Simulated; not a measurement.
# Cs4Sn2As4, r2SCAN with spin-orbit coupling: a self-consistent calculation at fixed positions

Program: an electronic-structure code (development build), plane waves with its own PAW datasets. The cell is strained, with displaced atoms. It was generated, and needn't be a real material.

## Input

Lengths are in Å, energies in eV and positions fractional. Keys for the starting density, mixing and convergence are left out.

```yaml
crystal:
  lattice:
    - [0.004621, 0.008214, 6.960182]
    - [7.336556, -3.875577, 3.480393]
    - [7.331784, 3.875291, -3.470653]
  atoms:
    - { symbol: Cs, position: [0.349996, 0.013201, 0.696375] }
    - { symbol: Cs, position: [0.650847, 0.010308, 0.301132] }
    - { symbol: Cs, position: [0.173088, 0.687077, 0.01637] }
    - { symbol: Cs, position: [0.838641, 0.309657, 0.983705] }
    - { symbol: Sn, position: [0.237915, 0.508777, 0.490987] }
    - { symbol: Sn, position: [0.771409, 0.501922, 0.511021] }
    - { symbol: As, position: [0.324609, 0.768186, 0.427186] }
    - { symbol: As, position: [0.66621, 0.219006, 0.578255] }
    - { symbol: As, position: [0.182623, 0.417441, 0.781847] }
    - { symbol: As, position: [0.852019, 0.567454, 0.235037] }
kpoints:
  mp_grid: { grid: [4, 3, 3], shift: [0.0, 0.0, 0.0] }
magnetization:
  noncollinear: true
  spin_orbit: true
scf:
  occupations: { method: fermi_dirac }
hamiltonian:
  pseudopotentials: { kind: paw_fr }
  xc: r2scan
basis:
  ecutwfc: 500
```

## Result

- Free energy: -54201.0312 eV per cell, -5420.1031 eV per atom (its zero depends on the PAW datasets)
- Energy extrapolated to zero smearing: -54201.0306 eV per cell
- Valence electrons: 124
- k-points at the start of the run: 19
- Spin: spinor wavefunctions, with every site's spin moment under 0.01 μB

Electrons near each atom are the smooth valence density's integral over a sphere (radii in Å: Cs 1.40, Sn 1.40, As 1.40). The spheres may overlap, only waves up to 11 Å⁻¹ are summed, and the values aren't ionic charges.

| Atom | Electrons |
|---|---|
| Cs 1 | 6.69 |
| Cs 2 | 6.69 |
| Cs 3 | 6.69 |
| Cs 4 | 6.69 |
| Sn 5 | 12.36 |
| Sn 6 | 12.26 |
| As 7 | 14.07 |
| As 8 | 14.00 |
| As 9 | 14.10 |
| As 10 | 14.13 |

Long-wave Fourier components of the smooth valence density, as its integral over the cell times exp(-iG·r), in electrons:

| h k l | d, Å | Re | Im |
|---|---|---|---|
| 0 1 1 | 7.334 | 34.3 | -0.54 |
| 0 1 0 | 6.859 | -36.3 | -1.29 |
| 0 0 1 | 6.859 | -35.8 | 0.36 |
| 1 1 0 | 6.291 | -2.96 | 3.44 |
| 1 0 -1 | 6.285 | 0.43 | 2.03 |
| 1 0 0 | 5.187 | 2.01 | -2.06 |
| 1 1 -1 | 5.175 | -0.48 | -0.66 |
| 1 1 1 | 4.237 | -20.6 | -0.45 |
| 1 -1 -1 | 4.233 | 26.4 | -2.21 |
| 1 2 0 | 4.230 | 27.7 | 2.50 |
| 1 0 -2 | 4.226 | -26.5 | -1.88 |
| 0 2 1 | 4.137 | -23.9 | 2.53 |
| 0 1 2 | 4.136 | -22.7 | -0.16 |
| 1 2 1 | 4.003 | -4.34 | -1.96 |

This state isn't known to be the ground state.
